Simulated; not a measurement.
# B8Os6Sc2, PBE: a self-consistent calculation at fixed positions

Program: an electronic-structure code (development build), plane waves with its own PAW datasets. The cell matches entry 1511504 of the Crystallography Open Database, at 1.026 times its volume per atom.

## Input

Lengths are in Å, energies in eV and positions fractional. Keys for the starting density, mixing and convergence are left out.

```yaml
crystal:
  lattice:
    - [2.975475, 0.0, 0.0]
    - [1.487737, -5.948832, 0.0]
    - [0.0, 0.0, -9.902785]
  atoms:
    - { symbol: B, position: [0.646, 0.708, 0.75] }
    - { symbol: B, position: [0.354, 0.292, 0.25] }
    - { symbol: Os, position: [0.2014, 0.5972, 0.3918] }
    - { symbol: Os, position: [0.7986, 0.4028, 0.8918] }
    - { symbol: Os, position: [0.7986, 0.4028, 0.6082] }
    - { symbol: Os, position: [0.2014, 0.5972, 0.1082] }
    - { symbol: B, position: [0.368, 0.264, 0.75] }
    - { symbol: B, position: [0.632, 0.736, 0.25] }
    - { symbol: Sc, position: [0.5, 0.0, 0.0] }
    - { symbol: Sc, position: [0.5, 0.0, 0.5] }
    - { symbol: B, position: [0.153, 0.694, 0.892] }
    - { symbol: B, position: [0.847, 0.306, 0.392] }
    - { symbol: B, position: [0.847, 0.306, 0.108] }
    - { symbol: B, position: [0.153, 0.694, 0.608] }
    - { symbol: Os, position: [0.0106, 0.9788, 0.75] }
    - { symbol: Os, position: [0.9894, 0.0212, 0.25] }
kpoints:
  mp_grid: { grid: [6, 3, 2], shift: [0.5, 0.0, 0.5] }
magnetization:
  spin_polarized: false
scf:
  occupations: { method: fermi_dirac, width: 0.0483 }
  lower_state_search: "off"
hamiltonian:
  pseudopotentials: { kind: paw }
  xc: pbe
basis:
  ecutwfc: 420
```

## Result

- Free energy: -73833.2672 eV per cell, -4614.5792 eV per atom (its zero depends on the PAW datasets)
- Energy extrapolated to zero smearing: -73833.2460 eV per cell
- Valence electrons: 142
- k-points at the start of the run: 9
- Spin: not polarised

Electrons near each atom are the smooth valence density's integral over a sphere (radii in Å: B 1.15, Os 1.40, Sc 1.40). The spheres may overlap, only waves up to 11 Å⁻¹ are summed, and the values aren't ionic charges.

| Atom | Electrons |
|---|---|
| B 1 | 3.16 |
| B 2 | 3.16 |
| Os 3 | 15.21 |
| Os 4 | 15.21 |
| Os 5 | 15.21 |
| Os 6 | 15.21 |
| B 7 | 3.26 |
| B 8 | 3.26 |
| Sc 9 | 9.77 |
| Sc 10 | 9.77 |
| B 11 | 3.10 |
| B 12 | 3.10 |
| B 13 | 3.10 |
| B 14 | 3.10 |
| Os 15 | 15.35 |
| Os 16 | 15.35 |

Long-wave Fourier components of the smooth valence density, as its integral over the cell times exp(-iG·r), in electrons:

| h k l | d, Å | Re | Im |
|---|---|---|---|
| 0 1 0 | 5.949 | -4.13 | 0.00 |
| 0 1 1 | 5.099 | 10.0 | 0.00 |
| 0 1 -1 | 5.099 | -10.0 | 0.00 |
| 0 0 2 | 4.951 | -4.52 | 0.00 |
| 0 1 2 | 3.806 | -13.7 | 0.00 |
| 0 1 -2 | 3.806 | -13.7 | 0.00 |
| 0 2 0 | 2.974 | 33.1 | 0.00 |
| 1 0 0 | 2.887 | 15.5 | 0.00 |
| 1 1 0 | 2.887 | 15.5 | 0.00 |
| 0 1 3 | 2.886 | 15.7 | 0.00 |
| 0 1 -3 | 2.886 | -15.7 | 0.00 |
| 0 2 1 | 2.849 | -22.0 | 0.00 |
| 0 2 -1 | 2.849 | 22.0 | 0.00 |
| 1 0 1 | 2.771 | -16.4 | 0.00 |

This state isn't known to be the ground state.
